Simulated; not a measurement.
# Sm3Pt3Mg3, PBE +U: a self-consistent calculation at fixed positions

Program: an electronic-structure code (development build), plane waves with its own PAW datasets. The cell matches entry 7222779 of the Crystallography Open Database, at 0.977 times its volume per atom.

## Input

Lengths are in Å, energies in eV and positions fractional. Keys for the starting density, mixing and convergence are left out.

```yaml
crystal:
  lattice:
    - [7.38065133, 0.0, 0.0]
    - [-3.69032567, 6.39182859, 0.0]
    - [0.0, 0.0, 4.06585686]
  atoms:
    - { symbol: Sm, position: [0.4124, 0.0, 0.0], spin: 3.5 }
    - { symbol: Sm, position: [0.5876, 0.5876, 0.0], spin: 3.5 }
    - { symbol: Sm, position: [0.0, 0.4124, 0.0], spin: 3.5 }
    - { symbol: Pt, position: [0.0, 0.0, 0.0], spin: 0.0 }
    - { symbol: Mg, position: [0.7571, 0.0, 0.5], spin: 0.0 }
    - { symbol: Mg, position: [0.2429, 0.2429, 0.5], spin: 0.0 }
    - { symbol: Mg, position: [0.0, 0.7571, 0.5], spin: 0.0 }
    - { symbol: Pt, position: [0.3333, 0.6667, 0.5], spin: 0.0 }
    - { symbol: Pt, position: [0.6667, 0.3333, 0.5], spin: 0.0 }
  symmetry: { detect: false, time_reversal: true }
kpoints:
  mp_grid: { grid: [3, 3, 5], shift: [0.0, 0.0, 0.5] }
magnetization:
  spin_polarized: true
scf:
  occupations: { method: cold, width: 0.0905 }
hamiltonian:
  pseudopotentials: { kind: paw }
  xc: pbe
  hubbard:
    projectors: all-electron-ortho-atomic
    sites: [{ species: Sm, l: f, u_eff: 4.88 }]
basis:
  ecutwfc: 420
```

## Result

- Free energy: -68079.1620 eV per cell, -7564.3513 eV per atom (its zero depends on the PAW datasets)
- Energy extrapolated to zero smearing: -68079.1596 eV per cell
- Valence electrons: 132
- k-points at the start of the run: 23
- Spin: collinear
- Total spin moment of the cell: about 18.4 μB

Electrons near each atom are the smooth valence density's integral over a sphere (radii in Å: Sm 1.40, Pt 1.40, Mg 1.40). The spheres may overlap, only waves up to 11 Å⁻¹ are summed, and the values aren't ionic charges. The spin moments are the program's own, from other spheres that don't overlap.

| Atom | Electrons | Spin moment, μB |
|---|---|---|
| Sm 1 | 13.93 | 5.81 |
| Sm 2 | 13.93 | 5.81 |
| Sm 3 | 13.93 | 5.81 |
| Pt 4 | 17.10 | -0.01 |
| Mg 5 | 9.13 | 0.02 |
| Mg 6 | 9.13 | 0.02 |
| Mg 7 | 9.13 | 0.02 |
| Pt 8 | 17.05 | -0.03 |
| Pt 9 | 17.05 | -0.03 |

Long-wave Fourier components of the smooth valence density, as its integral over the cell times exp(-iG·r), in electrons:

| h k l | d, Å | Re | Im |
|---|---|---|---|
| 1 -1 0 | 6.392 | 0.24 | 0.00 |
| 1 0 0 | 6.392 | 0.26 | 0.00 |
| 0 1 0 | 6.392 | 0.26 | 0.00 |
| 0 0 1 | 4.066 | -4.18 | 0.00 |
| 2 -1 0 | 3.690 | 18.4 | 5.51 |
| 1 -2 0 | 3.690 | 18.4 | -5.51 |
| 1 1 0 | 3.690 | 18.4 | -5.51 |
| 1 -1 1 | 3.431 | 9.26 | 0.00 |
| 1 -1 -1 | 3.431 | 9.25 | 0.00 |
| 1 0 1 | 3.431 | 9.25 | 0.00 |
| 1 0 -1 | 3.431 | 9.24 | 0.00 |
| 0 1 1 | 3.431 | 9.24 | 0.00 |
| 0 1 -1 | 3.431 | 9.25 | 0.00 |
| 2 -2 0 | 3.196 | 10.6 | 0.00 |

This state isn't known to be the ground state. An open f shell has many self-consistent states, and a run often ends in a higher one.
